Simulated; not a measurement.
# Si2YPd5ZnSe, PBE: a self-consistent calculation at fixed positions

Program: an electronic-structure code (development build), plane waves with its own PAW datasets. The cell is a stack of two films. It was generated, and needn't be a real material.

## Input

Lengths are in Å, energies in eV and positions fractional. Keys for the starting density, mixing and convergence are left out.

```yaml
crystal:
  lattice:
    - [4.146597, -0.003082, -0.006791]
    - [-0.005182, 6.980755, -0.004815]
    - [-0.011361, -0.00479, 6.950791]
  atoms:
    - { symbol: Si, position: [0.453317, 0.074737, 0.156383] }
    - { symbol: Si, position: [0.462445, 0.408002, 0.14719] }
    - { symbol: "Y", position: [0.965486, 0.748933, 0.15403] }
    - { symbol: Pd, position: [0.865341, 0.080451, 0.511878] }
    - { symbol: Pd, position: [0.399965, 0.07091, 0.798261] }
    - { symbol: Pd, position: [0.88752, 0.626104, 0.516242] }
    - { symbol: Pd, position: [0.390615, 0.634689, 0.797623] }
    - { symbol: Pd, position: [0.88422, 0.35318, 0.790323] }
    - { symbol: Zn, position: [0.387361, 0.354658, 0.505503] }
    - { symbol: Se, position: [0.889039, 0.857999, 0.798032] }
kpoints:
  mp_grid: { grid: [4, 3, 3], shift: [0.5, 0.0, 0.5] }
magnetization:
  spin_polarized: false
scf:
  occupations: { method: gaussian, width: 0.1071 }
hamiltonian:
  pseudopotentials: { kind: paw }
  xc: pbe
basis:
  ecutwfc: 420
```

## Result

- Free energy: -48773.7470 eV per cell, -4877.3747 eV per atom (its zero depends on the PAW datasets)
- Energy extrapolated to zero smearing: -48773.7355 eV per cell
- Valence electrons: 137
- k-points at the start of the run: 18
- Spin: not polarised

Electrons near each atom are the smooth valence density's integral over a sphere (radii in Å: Si 1.40, Y 1.40, Pd 1.40, Zn 1.40, Se 1.40). The spheres may overlap, only waves up to 11 Å⁻¹ are summed, and the values aren't ionic charges.

| Atom | Electrons |
|---|---|
| Si 1 | 3.16 |
| Si 2 | 3.08 |
| Y 3 | 8.90 |
| Pd 4 | 17.15 |
| Pd 5 | 17.32 |
| Pd 6 | 17.25 |
| Pd 7 | 17.26 |
| Pd 8 | 17.14 |
| Zn 9 | 11.15 |
| Se 10 | 15.29 |

Long-wave Fourier components of the smooth valence density, as its integral over the cell times exp(-iG·r), in electrons:

| h k l | d, Å | Re | Im |
|---|---|---|---|
| 0 1 0 | 6.981 | -0.61 | 4.55 |
| 0 0 1 | 6.951 | -16.8 | 52.0 |
| 0 1 -1 | 4.929 | 3.73 | 7.02 |
| 0 1 1 | 4.922 | 6.17 | 11.5 |
| 1 0 0 | 4.147 | 13.8 | 14.3 |
| 1 -1 0 | 3.567 | 5.56 | -8.02 |
| 1 0 -1 | 3.566 | -9.47 | -9.58 |
| 1 1 0 | 3.563 | -2.13 | 16.5 |
| 1 0 1 | 3.556 | -12.3 | -15.0 |
| 0 2 0 | 3.490 | 0.36 | -13.9 |
| 0 0 2 | 3.475 | -10.9 | 14.0 |
| 1 -1 -1 | 3.176 | -3.95 | 5.40 |
| 1 1 -1 | 3.175 | -9.23 | -12.7 |
| 1 -1 1 | 3.171 | -17.3 | -8.39 |

This state isn't known to be the ground state.
